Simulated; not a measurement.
# Se8La6, RPBE: a self-consistent calculation at fixed positions

Program: an electronic-structure code (development build), plane waves with its own PAW datasets. The cell is strained, with displaced atoms. It was generated, and needn't be a real material.

## Input

Lengths are in Å, energies in eV and positions fractional. Keys for the starting density, mixing and convergence are left out.

```yaml
crystal:
  lattice:
    - [-4.472121, 4.724111, 4.331488]
    - [4.74343, -4.645441, 4.524127]
    - [4.188459, 4.361779, -4.252818]
  atoms:
    - { symbol: Se, position: [0.159145, 0.147466, 0.151102] }
    - { symbol: Se, position: [0.86689, 0.505839, 0.994122] }
    - { symbol: Se, position: [0.495876, 0.985998, 0.345158] }
    - { symbol: Se, position: [0.001981, 0.860542, 0.493654] }
    - { symbol: Se, position: [0.353755, 0.500614, 0.980788] }
    - { symbol: Se, position: [0.667524, 0.651664, 0.644763] }
    - { symbol: Se, position: [0.012888, 0.355251, 0.510095] }
    - { symbol: Se, position: [0.503217, 0.997671, 0.862158] }
    - { symbol: La, position: [0.240883, 0.610225, 0.378908] }
    - { symbol: La, position: [0.368991, 0.258023, 0.620897] }
    - { symbol: La, position: [0.741983, 0.853741, 0.132561] }
    - { symbol: La, position: [0.118251, 0.751137, 0.900749] }
    - { symbol: La, position: [0.626554, 0.385832, 0.248634] }
    - { symbol: La, position: [0.883322, 0.107485, 0.746002] }
kpoints:
  mp_grid: { grid: [3, 3, 3], shift: [0.5, 0.0, 0.5] }
magnetization:
  spin_polarized: false
scf:
  occupations: { method: fermi_dirac, width: 0.0195 }
  lower_state_search: "off"
hamiltonian:
  pseudopotentials: { kind: paw }
  xc: rpbe
basis:
  ecutwfc: 420
```

## Result

- Free energy: -81385.2319 eV per cell, -5813.2309 eV per atom (its zero depends on the PAW datasets)
- Energy extrapolated to zero smearing: -81385.2215 eV per cell
- Valence electrons: 194
- k-points at the start of the run: 14
- Spin: not polarised

Electrons near each atom are the smooth valence density's integral over a sphere (radii in Å: Se 1.40, La 1.40). The spheres may overlap, only waves up to 11 Å⁻¹ are summed, and the values aren't ionic charges.

| Atom | Electrons |
|---|---|
| Se 1 | 15.17 |
| Se 2 | 15.22 |
| Se 3 | 15.15 |
| Se 4 | 15.22 |
| Se 5 | 15.21 |
| Se 6 | 15.19 |
| Se 7 | 15.16 |
| Se 8 | 15.11 |
| La 9 | 8.23 |
| La 10 | 8.26 |
| La 11 | 8.26 |
| La 12 | 8.31 |
| La 13 | 8.23 |
| La 14 | 8.24 |

Long-wave Fourier components of the smooth valence density, as its integral over the cell times exp(-iG·r), in electrons:

| h k l | d, Å | Re | Im |
|---|---|---|---|
| 1 -1 0 | 6.568 | 3.96 | 0.08 |
| 0 1 0 | 6.478 | -0.85 | 3.34 |
| 1 0 0 | 6.397 | 2.43 | -2.06 |
| 0 1 -1 | 6.268 | -2.05 | 4.44 |
| 0 0 1 | 6.162 | 0.85 | 0.04 |
| 1 0 -1 | 6.089 | -0.93 | -2.60 |
| 1 -1 1 | 4.535 | -6.23 | -0.85 |
| 1 -1 -1 | 4.453 | -1.62 | -3.48 |
| 1 1 -1 | 4.421 | 1.45 | 0.16 |
| 1 -2 0 | 3.791 | -20.2 | -6.15 |
| 1 -2 1 | 3.771 | 19.3 | 6.65 |
| 2 -1 0 | 3.742 | 22.2 | -8.33 |
| 0 2 -1 | 3.721 | 17.8 | -13.3 |
| 1 1 0 | 3.692 | -26.0 | -7.76 |

This state isn't known to be the ground state.
